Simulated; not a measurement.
# Tl2CdGeZn4, PBE: a self-consistent calculation at fixed positions

Program: an electronic-structure code (development build), plane waves with its own PAW datasets. The cell is a known structure type with other elements put in, then strained and with its atoms displaced. It was generated, and needn't be a real material.

## Input

Lengths are in Å, energies in eV and positions fractional. Keys for the starting density, mixing and convergence are left out.

```yaml
crystal:
  lattice:
    - [-3.820114, 3.711602, 3.105646]
    - [3.808854, -3.632197, 2.998264]
    - [3.784397, 3.59648, -3.0116]
  atoms:
    - { symbol: Tl, position: [0.504494, 0.99508, 0.498894] }
    - { symbol: Tl, position: [0.010123, 0.506443, 0.498172] }
    - { symbol: Cd, position: [0.499738, 0.491145, 0.989423] }
    - { symbol: Ge, position: [0.969567, 0.993612, 0.00206] }
    - { symbol: Zn, position: [0.941746, 0.940116, 0.353509] }
    - { symbol: Zn, position: [0.049543, 0.395453, 0.993018] }
    - { symbol: Zn, position: [0.604271, 0.612206, 0.661016] }
    - { symbol: Zn, position: [0.405748, 0.064082, 0.002179] }
kpoints:
  mp_grid: { grid: [4, 4, 4], shift: [0.5, 0.0, 0.5] }
magnetization:
  spin_polarized: false
scf:
  occupations: { method: fermi_dirac }
  lower_state_search: "off"
hamiltonian:
  pseudopotentials: { kind: paw }
  xc: pbe
basis:
  ecutwfc: 420
```

## Result

- Free energy: -48709.8672 eV per cell, -6088.7334 eV per atom (its zero depends on the PAW datasets)
- Energy extrapolated to zero smearing: -48709.8222 eV per cell
- Valence electrons: 108
- k-points at the start of the run: 32
- Spin: not polarised

Electrons near each atom are the smooth valence density's integral over a sphere (radii in Å: Tl 1.40, Cd 1.40, Ge 1.40, Zn 1.40). The spheres may overlap, only waves up to 11 Å⁻¹ are summed, and the values aren't ionic charges.

| Atom | Electrons |
|---|---|
| Tl 1 | 11.32 |
| Tl 2 | 11.32 |
| Cd 3 | 19.02 |
| Ge 4 | 13.32 |
| Zn 5 | 11.29 |
| Zn 6 | 11.28 |
| Zn 7 | 11.40 |
| Zn 8 | 11.22 |

Long-wave Fourier components of the smooth valence density, as its integral over the cell times exp(-iG·r), in electrons:

| h k l | d, Å | Re | Im |
|---|---|---|---|
| 1 -1 0 | 5.290 | 18.0 | 2.00 |
| 0 0 1 | 5.240 | 17.8 | 1.66 |
| 1 0 -1 | 4.764 | -3.10 | 3.45 |
| 0 1 0 | 4.749 | -1.91 | 0.36 |
| 1 0 0 | 4.744 | -2.50 | 2.91 |
| 0 1 -1 | 4.625 | -2.84 | -1.30 |
| 1 -1 -1 | 3.796 | 22.9 | -1.59 |
| 1 -1 1 | 3.653 | 20.6 | 1.11 |
| 1 1 -1 | 3.051 | 4.48 | 1.59 |
| 2 -1 -1 | 2.977 | -5.91 | 29.2 |
| 0 1 1 | 2.951 | -5.84 | -26.9 |
| 1 -2 0 | 2.939 | -3.88 | -22.1 |
| 2 -1 0 | 2.936 | -5.76 | 27.8 |
| 1 0 -2 | 2.929 | -3.78 | -21.0 |

This state isn't known to be the ground state.
